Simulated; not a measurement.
# O7Be4Te, PBE: a self-consistent calculation at fixed positions

Program: an electronic-structure code (development build), plane waves with its own PAW datasets. The cell is strained, with displaced atoms. It was generated, and needn't be a real material.

## Input

Lengths are in Å, energies in eV and positions fractional. Keys for the starting density, mixing and convergence are left out.

```yaml
crystal:
  lattice:
    - [-0.004278, 3.806129, 3.790306]
    - [3.750807, -0.000714, 3.786742]
    - [3.781377, 3.833135, -0.031284]
  atoms:
    - { symbol: O, position: [0.749204, 0.750256, 0.763213] }
    - { symbol: O, position: [0.7411, 0.272404, 0.243899] }
    - { symbol: O, position: [0.748491, 0.254531, 0.732389] }
    - { symbol: O, position: [0.251331, 0.741164, 0.750295] }
    - { symbol: O, position: [0.2625, 0.755898, 0.249027] }
    - { symbol: O, position: [0.735215, 0.757869, 0.247115] }
    - { symbol: O, position: [0.240525, 0.243642, 0.764886] }
    - { symbol: Be, position: [0.631024, 0.628199, 0.626579] }
    - { symbol: Be, position: [0.12404, 0.614102, 0.634224] }
    - { symbol: Be, position: [0.619911, 0.628341, 0.139542] }
    - { symbol: Be, position: [0.608036, 0.118802, 0.631094] }
    - { symbol: Te, position: [0.00347, 0.000832, 0.012275] }
kpoints:
  mp_grid: { grid: [4, 4, 4], shift: [0.0, 0.0, 0.0] }
magnetization:
  spin_polarized: false
scf:
  occupations: { method: fermi_dirac }
  lower_state_search: "off"
hamiltonian:
  pseudopotentials: { kind: paw }
  xc: pbe
basis:
  ecutwfc: 420
```

## Result

- Free energy: -11330.6269 eV per cell, -944.2189 eV per atom (its zero depends on the PAW datasets)
- Energy extrapolated to zero smearing: -11330.6267 eV per cell
- Valence electrons: 66
- k-points at the start of the run: 36
- Spin: not polarised

Electrons near each atom are the smooth valence density's integral over a sphere (radii in Å: O 0.95, Be 1.31, Te 1.40). The spheres may overlap, only waves up to 11 Å⁻¹ are summed, and the values aren't ionic charges.

| Atom | Electrons |
|---|---|
| O 1 | 5.94 |
| O 2 | 5.90 |
| O 3 | 5.82 |
| O 4 | 5.86 |
| O 5 | 5.90 |
| O 6 | 5.88 |
| O 7 | 5.97 |
| Be 8 | 4.25 |
| Be 9 | 4.36 |
| Be 10 | 5.31 |
| Be 11 | 4.35 |
| Te 12 | 15.32 |

Long-wave Fourier components of the smooth valence density, as the integral over the cell of the density times exp(-iG·r), in electrons:

| h k l | d, Å | Re | Im |
|---|---|---|---|
| 0 0 1 | 4.419 | 11.0 | 5.80 |
| 1 0 0 | 4.378 | 9.19 | 6.40 |
| 0 1 0 | 4.372 | 9.75 | 6.66 |
| 1 1 1 | 4.371 | 7.98 | -7.82 |
| 1 0 1 | 3.820 | 15.7 | -0.08 |
| 1 1 0 | 3.804 | 15.5 | -1.95 |
| 0 1 1 | 3.768 | 15.6 | -0.36 |
| 0 1 -1 | 2.705 | 4.02 | 0.91 |
| 1 1 2 | 2.692 | 3.95 | -2.69 |
| 1 0 -1 | 2.689 | 4.00 | -0.98 |
| 2 1 1 | 2.686 | 4.10 | -1.64 |
| 1 -1 0 | 2.673 | 4.11 | 0.02 |
| 1 2 1 | 2.665 | 3.99 | -1.50 |
| 1 0 2 | 2.311 | 9.47 | -4.50 |

This state isn't known to be the ground state.
